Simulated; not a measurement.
# CdO2, a composed functional: a self-consistent calculation at fixed positions

Program: an electronic-structure code (development build), plane waves with its own PAW datasets. The cell is a known structure type with other elements put in, at an estimated volume. It was generated, and needn't be a real material.

## Input

Lengths are in Å, energies in eV and positions fractional. Keys for the starting density, mixing and convergence are left out.

```yaml
crystal:
  lattice:
    - [0.0, 2.628514, 2.628514]
    - [2.628514, 0.0, 2.628514]
    - [2.628514, 2.628514, 0.0]
  atoms:
    - { symbol: Cd, position: [0.0, 0.0, 0.0] }
    - { symbol: O, position: [0.25, 0.25, 0.25] }
    - { symbol: O, position: [0.75, 0.75, 0.75] }
kpoints:
  mp_grid: { grid: [6, 6, 6], shift: [0.0, 0.0, 0.0] }
magnetization:
  spin_polarized: false
scf:
  occupations: { method: fermi_dirac }
  lower_state_search: "off"
hamiltonian:
  pseudopotentials: { kind: paw }
  xc: { exchange: rpbe, correlation: pbe }
basis:
  ecutwfc: 420
```

## Result

- Free energy: -9395.9831 eV per cell, -3131.9944 eV per atom (its zero depends on the PAW datasets)
- Energy extrapolated to zero smearing: -9395.8969 eV per cell
- Valence electrons: 32
- k-points at the start of the run: 16
- Spin: not polarised

Electrons near each atom are the smooth valence density's integral over a sphere (radii in Å: Cd 1.40, O 0.95). The spheres may overlap, only waves up to 11 Å⁻¹ are summed, and the values aren't ionic charges.

| Atom | Electrons |
|---|---|
| Cd 1 | 18.82 |
| O 2 | 5.44 |
| O 3 | 5.44 |

Long-wave Fourier components of the smooth valence density, as its integral over the cell times exp(-iG·r), in electrons:

| h k l | d, Å | Re | Im |
|---|---|---|---|
| 0 0 1 | 3.035 | 13.5 | 0.00 |
| 0 1 0 | 3.035 | 13.5 | 0.00 |
| 1 0 0 | 3.035 | 13.5 | 0.00 |
| 1 1 1 | 3.035 | 13.5 | 0.00 |
| 0 1 1 | 2.628 | 4.24 | 0.00 |
| 1 0 1 | 2.628 | 4.24 | 0.00 |
| 1 1 0 | 2.628 | 4.24 | 0.00 |
| 0 1 -1 | 1.859 | 13.7 | 0.00 |
| 1 0 -1 | 1.859 | 13.7 | 0.00 |
| 1 1 2 | 1.859 | 13.7 | 0.00 |
| 1 2 1 | 1.859 | 13.7 | 0.00 |
| 1 -1 0 | 1.859 | 13.7 | 0.00 |
| 2 1 1 | 1.859 | 13.7 | 0.00 |
| 1 1 -1 | 1.585 | 6.56 | 0.00 |

This state isn't known to be the ground state.
